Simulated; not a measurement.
# Y3In3Au3, r2SCAN: a self-consistent calculation at fixed positions

Program: an electronic-structure code (development build), plane waves with its own PAW datasets. The cell is a known structure type with other elements put in, then strained and with its atoms displaced. It was generated, and needn't be a real material.

## Input

Lengths are in Å, energies in eV and positions fractional. Keys for the starting density, mixing and convergence are left out.

```yaml
crystal:
  lattice:
    - [3.97504, 6.877272, 0.057592]
    - [-3.85811, 6.809762, -0.007351]
    - [0.032771, 0.014638, 3.921102]
  atoms:
    - { symbol: "Y", position: [0.581916, 0.428841, 0.527283] }
    - { symbol: "Y", position: [0.361185, 0.019398, 0.545943] }
    - { symbol: "Y", position: [0.000211, 0.570721, 0.477827] }
    - { symbol: In, position: [0.251187, 0.721259, 0.028181] }
    - { symbol: In, position: [0.78757, 0.980704, 0.03963] }
    - { symbol: In, position: [0.998972, 0.247524, 0.047264] }
    - { symbol: Au, position: [0.328041, 0.330995, 0.013679] }
    - { symbol: Au, position: [0.664867, 0.69293, 0.063438] }
    - { symbol: Au, position: [0.002276, 0.96156, 0.547852] }
kpoints:
  mp_grid: { grid: [3, 3, 5], shift: [0.0, 0.0, 0.0] }
magnetization:
  spin_polarized: false
scf:
  occupations: { method: fermi_dirac, width: 0.0132 }
  lower_state_search: "off"
hamiltonian:
  pseudopotentials: { kind: paw }
  xc: r2scan
basis:
  ecutwfc: 500
```

## Result

- Free energy: -67911.6536 eV per cell, -7545.7393 eV per atom (its zero depends on the PAW datasets)
- Energy extrapolated to zero smearing: -67911.6528 eV per cell
- Valence electrons: 129
- k-points at the start of the run: 23
- Spin: not polarised

Electrons near each atom are the smooth valence density's integral over a sphere (radii in Å: Y 1.40, In 1.40, Au 1.40). The spheres may overlap, only waves up to 11 Å⁻¹ are summed, and the values aren't ionic charges.

| Atom | Electrons |
|---|---|
| Y 1 | 8.74 |
| Y 2 | 8.77 |
| Y 3 | 8.84 |
| In 4 | 11.62 |
| In 5 | 11.64 |
| In 6 | 11.55 |
| Au 7 | 17.96 |
| Au 8 | 17.92 |
| Au 9 | 18.14 |

Long-wave Fourier components of the smooth valence density, as its integral over the cell times exp(-iG·r), in electrons:

| h k l | d, Å | Re | Im |
|---|---|---|---|
| 1 0 0 | 6.848 | 9.69 | -3.39 |
| 1 1 0 | 6.843 | 3.66 | 3.91 |
| 0 1 0 | 6.748 | 4.31 | 5.27 |
| 2 1 0 | 3.971 | 23.3 | 0.33 |
| 0 0 1 | 3.921 | 20.8 | -7.05 |
| 1 -1 0 | 3.916 | 30.3 | 4.72 |
| 1 2 0 | 3.913 | 20.4 | 8.70 |
| 1 0 1 | 3.429 | -7.18 | 1.48 |
| 2 0 0 | 3.424 | -0.08 | 3.87 |
| 2 2 0 | 3.421 | 4.75 | 11.5 |
| 1 1 1 | 3.412 | -16.2 | 8.30 |
| 0 1 -1 | 3.406 | -14.0 | -7.08 |
| 1 1 -1 | 3.391 | -11.2 | -4.36 |
| 1 0 -1 | 3.376 | -16.6 | -0.97 |

This state isn't known to be the ground state.
